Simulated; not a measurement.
# La2O2Nb, PBE: a self-consistent calculation at fixed positions

Program: an electronic-structure code (development build), plane waves with its own PAW datasets. The cell is a known structure type with other elements put in, then strained and with its atoms displaced. It was generated, and needn't be a real material.

## Input

Lengths are in Å, energies in eV and positions fractional. Keys for the starting density, mixing and convergence are left out.

```yaml
crystal:
  lattice:
    - [1.934488, 3.357452, 0.009404]
    - [-1.944022, 3.362957, -0.028227]
    - [0.065868, -0.019023, 6.838698]
  atoms:
    - { symbol: La, position: [0.332835, 0.325064, 0.286845] }
    - { symbol: La, position: [0.661255, 0.661565, 0.708329] }
    - { symbol: O, position: [0.329811, 0.326958, 0.614646] }
    - { symbol: O, position: [0.651358, 0.663155, 0.371608] }
    - { symbol: Nb, position: [0.990279, 0.044606, 0.995734] }
kpoints:
  mp_grid: { grid: [5, 5, 3], shift: [0.5, 0.0, 0.0] }
magnetization:
  spin_polarized: false
scf:
  occupations: { method: fermi_dirac }
  lower_state_search: "off"
hamiltonian:
  pseudopotentials: { kind: paw }
  xc: pbe
basis:
  ecutwfc: 420
```

## Result

- Free energy: -18188.1271 eV per cell, -3637.6254 eV per atom (its zero depends on the PAW datasets)
- Energy extrapolated to zero smearing: -18188.0198 eV per cell
- Valence electrons: 47
- k-points at the start of the run: 38
- Spin: not polarised

Electrons near each atom are the smooth valence density's integral over a sphere (radii in Å: La 1.40, O 0.95, Nb 1.40). The spheres may overlap, only waves up to 11 Å⁻¹ are summed, and the values aren't ionic charges.

| Atom | Electrons |
|---|---|
| La 1 | 8.61 |
| La 2 | 8.58 |
| O 3 | 5.75 |
| O 4 | 5.74 |
| Nb 5 | 11.43 |

Long-wave Fourier components of the smooth valence density, as its integral over the cell times exp(-iG·r), in electrons:

| h k l | d, Å | Re | Im |
|---|---|---|---|
| 0 0 1 | 6.838 | -1.20 | -0.12 |
| 0 0 2 | 3.419 | -0.65 | 0.19 |
| 0 1 0 | 3.363 | -2.23 | -2.49 |
| 1 1 0 | 3.360 | -1.97 | -2.38 |
| 1 0 0 | 3.355 | -2.53 | 0.06 |
| 0 1 -1 | 3.041 | 12.4 | -1.84 |
| 1 0 1 | 3.029 | 9.85 | 1.32 |
| 1 1 -1 | 3.022 | 9.41 | -1.54 |
| 1 1 1 | 3.009 | 12.2 | -1.00 |
| 1 0 -1 | 2.995 | 12.8 | 0.23 |
| 0 1 1 | 2.995 | 9.40 | -1.39 |
| 0 1 -2 | 2.421 | 11.3 | -2.02 |
| 1 0 2 | 2.411 | 2.90 | -0.17 |
| 1 1 -2 | 2.403 | 2.35 | -1.26 |

This state isn't known to be the ground state.
